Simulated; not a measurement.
# Li2Nb2O4, a composed functional: a self-consistent calculation at fixed positions

Program: an electronic-structure code (development build), plane waves with its own PAW datasets. The cell matches entry 1008671 of the Crystallography Open Database, at 1.036 times its volume per atom.

## Input

Lengths are in Å, energies in eV and positions fractional. Keys for the starting density, mixing and convergence are left out.

```yaml
crystal:
  lattice:
    - [2.95605018, 0.0, 0.0]
    - [-1.47802509, 2.56001435, 0.0]
    - [0.0, 0.0, 10.5845015]
  atoms:
    - { symbol: Li, position: [0.0, 0.0, 0.0] }
    - { symbol: Li, position: [0.0, 0.0, 0.5] }
    - { symbol: Nb, position: [0.3333, 0.6667, 0.75] }
    - { symbol: Nb, position: [0.6666, 0.3333, 0.25] }
    - { symbol: O, position: [0.3333, 0.6667, 0.1285] }
    - { symbol: O, position: [0.6666, 0.3333, 0.6285] }
    - { symbol: O, position: [0.3333, 0.6667, 0.3715] }
    - { symbol: O, position: [0.6667, 0.3334, 0.8715] }
kpoints:
  mp_grid: { grid: [7, 7, 2], shift: [0.0, 0.0, 0.5] }
magnetization:
  spin_polarized: false
scf:
  occupations: { method: fermi_dirac }
  lower_state_search: "off"
hamiltonian:
  pseudopotentials: { kind: paw }
  xc: { exchange: r2scan, correlation: pbesol }
basis:
  ecutwfc: 500
```

## Result

- Free energy: -11842.9729 eV per cell, -1480.3716 eV per atom (its zero depends on the PAW datasets)
- Energy extrapolated to zero smearing: -11842.9728 eV per cell
- Valence electrons: 56
- k-points at the start of the run: 49
- Spin: not polarised

Electrons near each atom are the smooth valence density's integral over a sphere (radii in Å: Li 1.40, Nb 1.40, O 0.95). The spheres may overlap, only waves up to 11 Å⁻¹ are summed, and the values aren't ionic charges.

| Atom | Electrons |
|---|---|
| Li 1 | 3.06 |
| Li 2 | 3.06 |
| Nb 3 | 11.73 |
| Nb 4 | 11.73 |
| O 5 | 5.80 |
| O 6 | 5.80 |
| O 7 | 5.80 |
| O 8 | 5.80 |

Long-wave Fourier components of the smooth valence density, as its integral over the cell times exp(-iG·r), in electrons:

| h k l | d, Å | Re | Im |
|---|---|---|---|
| 0 0 2 | 5.292 | -16.5 | 0.00 |
| 0 0 4 | 2.646 | -1.02 | 0.00 |
| 1 0 0 | 2.560 | -10.0 | 0.00 |
| 1 -1 0 | 2.560 | -10.0 | 0.00 |
| 0 1 0 | 2.560 | -10.0 | 0.00 |
| 1 0 1 | 2.488 | -0.55 | 0.00 |
| 1 0 -1 | 2.488 | 0.55 | 0.00 |
| 1 -1 1 | 2.488 | 0.55 | 0.00 |
| 1 -1 -1 | 2.488 | -0.55 | 0.00 |
| 0 1 1 | 2.488 | 0.55 | 0.00 |
| 0 1 -1 | 2.488 | -0.55 | 0.00 |
| 1 0 2 | 2.304 | 8.13 | 0.00 |
| 1 0 -2 | 2.304 | 8.13 | 0.00 |
| 1 -1 2 | 2.304 | 8.13 | 0.00 |

This state isn't known to be the ground state.
